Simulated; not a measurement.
# BiCsBr3, a composed functional: a self-consistent calculation at fixed positions

Program: an electronic-structure code (development build), plane waves with its own PAW datasets. The cell is a known structure type with other elements put in, at an estimated volume. It was generated, and needn't be a real material.

## Input

Lengths are in Å, energies in eV and positions fractional. Keys for the starting density, mixing and convergence are left out.

```yaml
crystal:
  lattice:
    - [5.618828, 0.0, 0.0]
    - [0.0, 5.618828, 0.0]
    - [0.0, 0.0, 5.618828]
  atoms:
    - { symbol: Bi, position: [0.5, 0.5, 0.5] }
    - { symbol: Cs, position: [0.0, 0.0, 0.0] }
    - { symbol: Br, position: [0.0, 0.5, 0.5] }
    - { symbol: Br, position: [0.5, 0.0, 0.5] }
    - { symbol: Br, position: [0.5, 0.5, 0.0] }
kpoints:
  mp_grid: { grid: [3, 3, 3], shift: [0.0, 0.0, 0.0] }
magnetization:
  spin_polarized: false
scf:
  occupations: { method: fermi_dirac, width: 0.054 }
  lower_state_search: "off"
hamiltonian:
  pseudopotentials: { kind: paw }
  xc: { exchange: b88, correlation: lyp }
basis:
  ecutwfc: 420
```

## Result

- Free energy: -26503.0593 eV per cell, -5300.6119 eV per atom (its zero depends on the PAW datasets)
- Energy extrapolated to zero smearing: -26503.0420 eV per cell
- Valence electrons: 45
- k-points at the start of the run: 4
- Spin: not polarised

Electrons near each atom are the smooth valence density's integral over a sphere (radii in Å: Bi 1.40, Cs 1.40, Br 1.40). The spheres may overlap, only waves up to 11 Å⁻¹ are summed, and the values aren't ionic charges.

| Atom | Electrons |
|---|---|
| Bi 1 | 12.82 |
| Cs 2 | 6.67 |
| Br 3 | 6.14 |
| Br 4 | 6.14 |
| Br 5 | 6.14 |

Long-wave Fourier components of the smooth valence density, as its integral over the cell times exp(-iG·r), in electrons:

| h k l | d, Å | Re | Im |
|---|---|---|---|
| 0 0 1 | 5.619 | -11.3 | 0.00 |
| 0 1 0 | 5.619 | -11.3 | 0.00 |
| 1 0 0 | 5.619 | -11.3 | 0.00 |
| 0 1 1 | 3.973 | 10.3 | 0.00 |
| 0 1 -1 | 3.973 | 10.3 | 0.00 |
| 1 0 1 | 3.973 | 10.3 | 0.00 |
| 1 0 -1 | 3.973 | 10.3 | 0.00 |
| 1 1 0 | 3.973 | 10.3 | 0.00 |
| 1 -1 0 | 3.973 | 10.3 | 0.00 |
| 1 1 1 | 3.244 | 4.85 | 0.00 |
| 1 1 -1 | 3.244 | 4.85 | 0.00 |
| 1 -1 1 | 3.244 | 4.85 | 0.00 |
| 1 -1 -1 | 3.244 | 4.85 | 0.00 |
| 0 0 2 | 2.809 | 17.5 | 0.00 |

This state isn't known to be the ground state.
